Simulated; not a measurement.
# C12Bi4, a composed functional: a self-consistent calculation at fixed positions

Program: an electronic-structure code (development build), plane waves with its own PAW datasets. The cell is a known structure type with other elements put in, then strained and with its atoms displaced. It was generated, and needn't be a real material.

## Input

Lengths are in Å, energies in eV and positions fractional. Keys for the starting density, mixing and convergence are left out.

```yaml
crystal:
  lattice:
    - [6.080961, -0.061298, -0.086026]
    - [-0.073206, 7.232209, -0.004919]
    - [-0.070436, -0.003372, 4.907335]
  atoms:
    - { symbol: C, position: [0.061004, 0.727475, 0.36113] }
    - { symbol: C, position: [0.551236, 0.748736, 0.175375] }
    - { symbol: C, position: [0.415633, 0.243689, 0.846333] }
    - { symbol: C, position: [0.94045, 0.251879, 0.660974] }
    - { symbol: C, position: [0.176184, 0.903677, 0.859804] }
    - { symbol: C, position: [0.668268, 0.939463, 0.628348] }
    - { symbol: C, position: [0.313722, 0.435741, 0.359271] }
    - { symbol: C, position: [0.824998, 0.44293, 0.165894] }
    - { symbol: Bi, position: [0.939187, 0.744338, 0.998277] }
    - { symbol: Bi, position: [0.449266, 0.744141, 0.553738] }
    - { symbol: Bi, position: [0.535324, 0.241996, 0.486536] }
    - { symbol: Bi, position: [0.03333, 0.255224, 0.036216] }
    - { symbol: C, position: [0.190472, 0.577159, 0.864441] }
    - { symbol: C, position: [0.660763, 0.562311, 0.643759] }
    - { symbol: C, position: [0.331284, 0.077784, 0.356706] }
    - { symbol: C, position: [0.823691, 0.06895, 0.141088] }
kpoints:
  mp_grid: { grid: [3, 3, 4], shift: [0.0, 0.0, 0.0] }
magnetization:
  spin_polarized: false
scf:
  occupations: { method: tetrahedron }
  lower_state_search: "off"
hamiltonian:
  pseudopotentials: { kind: paw }
  xc: { exchange: r2scan, correlation: pbe }
basis:
  ecutwfc: 500
```

## Result

- Free energy: -52580.6636 eV per cell, -3286.2915 eV per atom (its zero depends on the PAW datasets)
- Valence electrons: 108
- k-points at the start of the run: 19
- Spin: not polarised

Electrons near each atom are the smooth valence density's integral over a sphere (radii in Å: C 1.06, Bi 1.40). The spheres may overlap, only waves up to 11 Å⁻¹ are summed, and the values aren't ionic charges.

| Atom | Electrons |
|---|---|
| C 1 | 3.50 |
| C 2 | 3.42 |
| C 3 | 3.47 |
| C 4 | 3.49 |
| C 5 | 3.45 |
| C 6 | 3.51 |
| C 7 | 3.40 |
| C 8 | 3.47 |
| Bi 9 | 13.52 |
| Bi 10 | 13.66 |
| Bi 11 | 13.74 |
| Bi 12 | 13.64 |
| C 13 | 3.37 |
| C 14 | 3.56 |
| C 15 | 3.68 |
| C 16 | 3.52 |

Long-wave Fourier components of the smooth valence density, as its integral over the cell times exp(-iG·r), in electrons:

| h k l | d, Å | Re | Im |
|---|---|---|---|
| 0 1 0 | 7.231 | -1.57 | 0.52 |
| 1 0 0 | 6.078 | -0.72 | -0.16 |
| 0 0 1 | 4.906 | -0.58 | -0.15 |
| 1 -1 0 | 4.700 | -1.32 | 1.09 |
| 1 1 0 | 4.607 | -1.57 | 0.39 |
| 0 1 -1 | 4.063 | 4.21 | 0.55 |
| 0 1 1 | 4.056 | -5.19 | 1.30 |
| 1 0 -1 | 3.872 | 35.7 | 5.99 |
| 1 0 1 | 3.765 | 37.8 | -2.58 |
| 0 2 0 | 3.615 | -34.0 | -2.95 |
| 1 -1 -1 | 3.430 | 8.38 | 1.12 |
| 1 1 -1 | 3.397 | -8.17 | -3.41 |
| 1 -1 1 | 3.359 | 5.66 | -0.14 |
| 1 1 1 | 3.321 | -5.55 | 1.41 |

This state isn't known to be the ground state.
